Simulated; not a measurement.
# Cr2AlSi2, RPBE: a self-consistent calculation at fixed positions

Program: an electronic-structure code (development build), plane waves with its own PAW datasets. The cell is a known structure type with other elements put in, at an estimated volume. It was generated, and needn't be a real material.

## Input

Lengths are in Å, energies in eV and positions fractional. Keys for the starting density, mixing and convergence are left out.

```yaml
crystal:
  lattice:
    - [3.24392956, 0.0, 0.0]
    - [1.62196428, -6.10248069, 0.0]
    - [0.0, 0.0, -3.27728165]
  atoms:
    - { symbol: Cr, position: [0.14686, 0.70628, 0.0], spin: 3, spin_axis: [0.0, 0.0, -1.0] }
    - { symbol: Cr, position: [0.85314, 0.29372, 0.0], spin: -3, spin_axis: [0.0, 0.0, -1.0] }
    - { symbol: Al, position: [0.5, 0.0, 0.5] }
    - { symbol: Si, position: [0.29401, 0.41198, 0.5] }
    - { symbol: Si, position: [0.70599, 0.58802, 0.5] }
kpoints:
  mp_grid: { grid: [6, 3, 6], shift: [0.5, 0.5, 0.0] }
magnetization:
  noncollinear: true
  spin_orbit: false
scf:
  occupations: { method: methfessel_paxton, width: 0.0138 }
hamiltonian:
  pseudopotentials: { kind: paw }
  xc: rpbe
basis:
  ecutwfc: 420
```

## Result

- Free energy: -8579.8514 eV per cell, -1715.9703 eV per atom (its zero depends on the PAW datasets)
- Energy extrapolated to zero smearing: -8579.8514 eV per cell
- Valence electrons: 39
- k-points at the start of the run: 36
- Spin: spinor wavefunctions
- Total spin moment of the cell: about (0.0, 0.0, 0.0) μB

Electrons near each atom are the smooth valence density's integral over a sphere (radii in Å: Cr 1.40, Al 1.40, Si 1.40). The spheres may overlap, only waves up to 11 Å⁻¹ are summed, and the values aren't ionic charges. The spin moments are the program's own, under a smooth weight round each atom that overlaps its neighbours', so an atom can show some of a neighbour's spin and they needn't add up to the total.

| Atom | Electrons | Spin moment (x, y, z), μB |
|---|---|---|
| Cr 1 | 13.81 | 0.00, 0.00, -0.62 |
| Cr 2 | 13.81 | 0.00, 0.00, 0.62 |
| Al 3 | 2.06 | 0.00, 0.00, 0.00 |
| Si 4 | 4.90 | 0.00, 0.00, 0.00 |
| Si 5 | 4.90 | 0.00, 0.00, 0.00 |

Long-wave Fourier components of the smooth valence density, as its integral over the cell times exp(-iG·r), in electrons:

| h k l | d, Å | Re | Im |
|---|---|---|---|
| 0 1 0 | 6.103 | -9.88 | 0.00 |
| 0 0 1 | 3.277 | 16.4 | 0.00 |
| 1 0 0 | 3.135 | 10.5 | 0.00 |
| 1 1 0 | 3.135 | 10.5 | 0.00 |
| 0 2 0 | 3.051 | -14.6 | 0.00 |
| 0 1 1 | 2.887 | -3.61 | 0.00 |
| 0 1 -1 | 2.887 | -3.61 | 0.00 |
| 1 2 0 | 2.536 | -14.7 | 0.00 |
| 1 -1 0 | 2.536 | -14.7 | 0.00 |
| 1 1 1 | 2.265 | 9.11 | 0.00 |
| 1 1 -1 | 2.265 | 9.11 | 0.00 |
| 1 0 1 | 2.265 | 9.11 | 0.00 |
| 1 0 -1 | 2.265 | 9.11 | 0.00 |
| 0 2 1 | 2.233 | -12.8 | 0.00 |

A later search on this cell and these settings reached a state 2.2 meV per atom lower, so the state above isn't the ground state.
